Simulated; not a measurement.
# EuS2Rb, PBE: a self-consistent calculation at fixed positions

Program: an electronic-structure code (development build), plane waves with its own PAW datasets. The cell is strained, with displaced atoms. It was generated, and needn't be a real material.

## Input

Lengths are in Å, energies in eV and positions fractional. Keys for the starting density, mixing and convergence are left out.

```yaml
crystal:
  lattice:
    - [2.091496, 3.606875, 0.05545]
    - [-2.005024, 3.556951, 0.091227]
    - [-2.100008, 1.325606, 7.451757]
  atoms:
    - { symbol: Eu, position: [0.562847, 0.996923, 0.483096] }
    - { symbol: S, position: [0.328002, 0.500095, 0.669016] }
    - { symbol: S, position: [0.75824, 0.515016, 0.300451] }
    - { symbol: Rb, position: [0.053068, 0.917195, 0.069912] }
kpoints:
  mp_grid: { grid: [5, 5, 3], shift: [0.0, 0.0, 0.5] }
magnetization:
  spin_polarized: false
scf:
  occupations: { method: fermi_dirac }
  lower_state_search: "off"
hamiltonian:
  pseudopotentials: { kind: paw }
  xc: pbe
basis:
  ecutwfc: 420
```

## Result

- Free energy: -13837.2683 eV per cell, -3459.3171 eV per atom (its zero depends on the PAW datasets)
- Energy extrapolated to zero smearing: -13836.8697 eV per cell
- Valence electrons: 38
- k-points at the start of the run: 38
- Spin: not polarised

Electrons near each atom are the smooth valence density's integral over a sphere (radii in Å: Eu 1.40, S 1.32, Rb 1.40). The spheres may overlap, only waves up to 11 Å⁻¹ are summed, and the values aren't ionic charges.

| Atom | Electrons |
|---|---|
| Eu 1 | 14.84 |
| S 2 | 5.34 |
| S 3 | 5.52 |
| Rb 4 | 7.55 |

Long-wave Fourier components of the smooth valence density, as its integral over the cell times exp(-iG·r), in electrons:

| h k l | d, Å | Re | Im |
|---|---|---|---|
| 0 0 1 | 7.404 | -12.4 | -5.23 |
| 0 0 2 | 3.702 | 9.53 | -2.55 |
| 1 0 0 | 3.550 | -6.80 | 3.02 |
| 1 1 0 | 3.510 | -4.08 | 4.49 |
| 0 1 1 | 3.494 | -2.71 | -0.76 |
| 1 1 1 | 3.449 | 8.78 | -2.66 |
| 1 0 -1 | 3.414 | 9.22 | -2.73 |
| 0 1 0 | 3.318 | 8.24 | 2.86 |
| 1 0 1 | 3.023 | 17.7 | -6.60 |
| 0 1 2 | 3.021 | 16.8 | 1.24 |
| 1 1 -1 | 2.952 | 15.7 | -3.80 |
| 1 1 2 | 2.846 | -3.10 | -1.31 |
| 1 0 -2 | 2.787 | -0.54 | 5.24 |
| 0 1 -1 | 2.710 | -5.06 | 3.44 |

This state isn't known to be the ground state.
